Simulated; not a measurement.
# CoMn, PBE: a self-consistent calculation at fixed positions

Program: an electronic-structure code (development build), plane waves with its own PAW datasets. The cell is a known structure type with other elements put in, at an estimated volume, with no exact symmetry. It was generated, and needn't be a real material.

## Input

Lengths are in Å, energies in eV and positions fractional. Keys for the starting density, mixing and convergence are left out.

```yaml
crystal:
  lattice:
    - [3.77982808, 1.75965896, 1.89116345]
    - [1.90433867, 3.62324749, 1.77661358]
    - [1.93485003, 1.64973088, 3.60004713]
  atoms:
    - { symbol: Co, position: [0.968417265, 0.007965518, 0.006050496], spin: 2.23, spin_axis: [-0.76346, 0.40324, -0.50451] }
    - { symbol: Mn, position: [0.487849472, 0.519096367, 0.495108937], spin: 3.34, spin_axis: [-0.57682, -0.77711, 0.25175] }
kpoints:
  mp_grid: { grid: [8, 8, 8], shift: [0.5, 0.5, 0.0] }
magnetization:
  noncollinear: true
  spin_orbit: false
scf:
  occupations: { method: cold, width: 0.0323 }
hamiltonian:
  pseudopotentials: { kind: paw }
  xc: pbe
basis:
  ecutwfc: 420
```

## Result

The moments were held by a constraint that the input above leaves out: spin_locking {"lock_directions": true}.

- Free energy: -9024.3664 eV per cell, -4512.1832 eV per atom (its zero depends on the PAW datasets)
- Energy extrapolated to zero smearing: -9024.3664 eV per cell
- Valence electrons: 32
- k-points at the start of the run: 256
- Spin: spinor wavefunctions
- Total spin moment of the cell: about (-2.2, -1.0, -0.2) μB

Electrons near each atom are the smooth valence density's integral over a sphere (radii in Å: Co 1.39, Mn 1.40). The spheres may overlap, only waves up to 11 Å⁻¹ are summed, and the values aren't ionic charges. The spin moments are the program's own, under a smooth weight round each atom that overlaps its neighbours', so an atom can show some of a neighbour's spin and they needn't add up to the total.

| Atom | Electrons | Spin moment (x, y, z), μB |
|---|---|---|
| Co 1 | 16.77 | -1.05, 0.52, -0.67 |
| Mn 2 | 14.71 | -1.07, -1.44, 0.47 |

Long-wave Fourier components of the smooth valence density, as its integral over the cell times exp(-iG·r), in electrons:

| h k l | d, Å | Re | Im |
|---|---|---|---|
| 1 1 1 | 4.207 | 2.06 | 1.75 |
| 0 1 0 | 2.298 | 2.19 | 0.49 |
| 1 0 1 | 2.223 | 18.4 | 2.54 |
| 1 0 0 | 2.192 | 1.96 | 1.41 |
| 0 0 1 | 2.178 | 2.13 | -0.63 |
| 1 1 0 | 2.142 | 17.9 | 1.14 |
| 2 2 2 | 2.103 | 17.5 | 1.97 |
| 0 1 1 | 2.024 | 17.0 | -1.51 |
| 2 1 1 | 1.874 | 15.5 | 3.17 |
| 1 2 1 | 1.859 | 15.7 | -0.37 |
| 1 1 2 | 1.778 | 15.0 | 0.74 |
| 2 1 2 | 1.745 | 1.68 | 1.65 |
| 2 2 1 | 1.719 | 1.70 | 2.47 |
| 1 2 2 | 1.594 | 1.93 | 0.75 |
